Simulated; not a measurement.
# Cs2Cu6P5, r2SCAN +U: a self-consistent calculation at fixed positions

Program: an electronic-structure code (development build), plane waves with its own PAW datasets. The cell is a known structure type with other elements put in, then strained and with its atoms displaced. It was generated, and needn't be a real material.

## Input

Lengths are in Å, energies in eV and positions fractional. Keys for the starting density, mixing and convergence are left out.

```yaml
crystal:
  lattice:
    - [0.065275, 4.358321, -0.113186]
    - [4.103541, 0.065275, 0.049906]
    - [1.934978, 2.550705, -12.68888]
  atoms:
    - { symbol: Cs, position: [0.436803, 0.356631, 0.292292] }
    - { symbol: Cs, position: [0.63624, 0.71458, 0.688118] }
    - { symbol: Cu, position: [0.066256, 0.527751, 0.890841] }
    - { symbol: Cu, position: [0.567433, 0.023344, 0.901899] }
    - { symbol: Cu, position: [0.965825, 0.400562, 0.10941] }
    - { symbol: Cu, position: [0.410263, 0.997942, 0.089344] }
    - { symbol: Cu, position: [0.75309, 0.272765, 0.499374] }
    - { symbol: Cu, position: [0.271192, 0.752238, 0.494861] }
    - { symbol: P, position: [0.534233, 0.480865, 0.990752] }
    - { symbol: P, position: [0.062483, 0.070964, 0.793569] }
    - { symbol: P, position: [0.861087, 0.942741, 0.204662] }
    - { symbol: P, position: [0.179937, 0.205991, 0.602236] }
    - { symbol: P, position: [0.809001, 0.825711, 0.37012] }
kpoints:
  mp_grid: { grid: [4, 5, 2], shift: [0.5, 0.0, 0.5] }
magnetization:
  spin_polarized: false
scf:
  occupations: { method: cold, width: 0.1705 }
  lower_state_search: "off"
hamiltonian:
  pseudopotentials: { kind: paw }
  xc: r2scan
  hubbard:
    projectors: all-electron-ortho-atomic
    sites: [{ species: Cu, l: d, u_eff: 1.57 }]
basis:
  ecutwfc: 500
```

## Result

- Free energy: -54950.7734 eV per cell, -4226.9826 eV per atom (its zero depends on the PAW datasets)
- Energy extrapolated to zero smearing: -54950.7701 eV per cell
- Valence electrons: 157
- k-points at the start of the run: 20
- Spin: not polarised

Electrons near each atom are the smooth valence density's integral over a sphere (radii in Å: Cs 1.40, Cu 1.40, P 1.39). The spheres may overlap, only waves up to 11 Å⁻¹ are summed, and the values aren't ionic charges.

| Atom | Electrons |
|---|---|
| Cs 1 | 6.93 |
| Cs 2 | 6.88 |
| Cu 3 | 18.56 |
| Cu 4 | 18.75 |
| Cu 5 | 18.71 |
| Cu 6 | 18.67 |
| Cu 7 | 18.42 |
| Cu 8 | 18.45 |
| P 9 | 4.75 |
| P 10 | 4.57 |
| P 11 | 5.02 |
| P 12 | 4.60 |
| P 13 | 4.72 |

Eigenvalues of the Hubbard occupation matrices (for one spin):

- Cu 3 3d: 0.96 0.97 0.98 0.98 0.99
- Cu 4 3d: 0.95 0.97 0.98 0.98 0.99
- Cu 5 3d: 0.96 0.97 0.98 0.99 0.99
- Cu 6 3d: 0.96 0.97 0.98 0.99 0.99
- Cu 7 3d: 0.97 0.98 0.98 0.99 0.99
- Cu 8 3d: 0.97 0.98 0.98 0.99 0.99

Long-wave Fourier components of the smooth valence density, as its integral over the cell times exp(-iG·r), in electrons:

| h k l | d, Å | Re | Im |
|---|---|---|---|
| 0 0 1 | 12.641 | 17.5 | -0.49 |
| 0 0 2 | 6.321 | 43.2 | 1.24 |
| 1 0 1 | 4.328 | -0.10 | -4.01 |
| 1 0 0 | 4.251 | -3.47 | -1.29 |
| 0 0 3 | 4.214 | -44.6 | 0.64 |
| 0 1 0 | 4.064 | 1.50 | -8.61 |
| 0 1 1 | 4.032 | -3.49 | -7.80 |
| 1 0 2 | 3.954 | -10.3 | -6.92 |
| 1 0 -1 | 3.785 | 2.19 | -4.04 |
| 0 1 -1 | 3.725 | 12.5 | -7.49 |
| 0 1 2 | 3.652 | -8.07 | -5.59 |
| 1 0 3 | 3.389 | -18.7 | -0.44 |
| 0 1 -2 | 3.225 | 10.5 | -0.06 |
| 1 0 -2 | 3.215 | -3.22 | -0.82 |

This state isn't known to be the ground state.
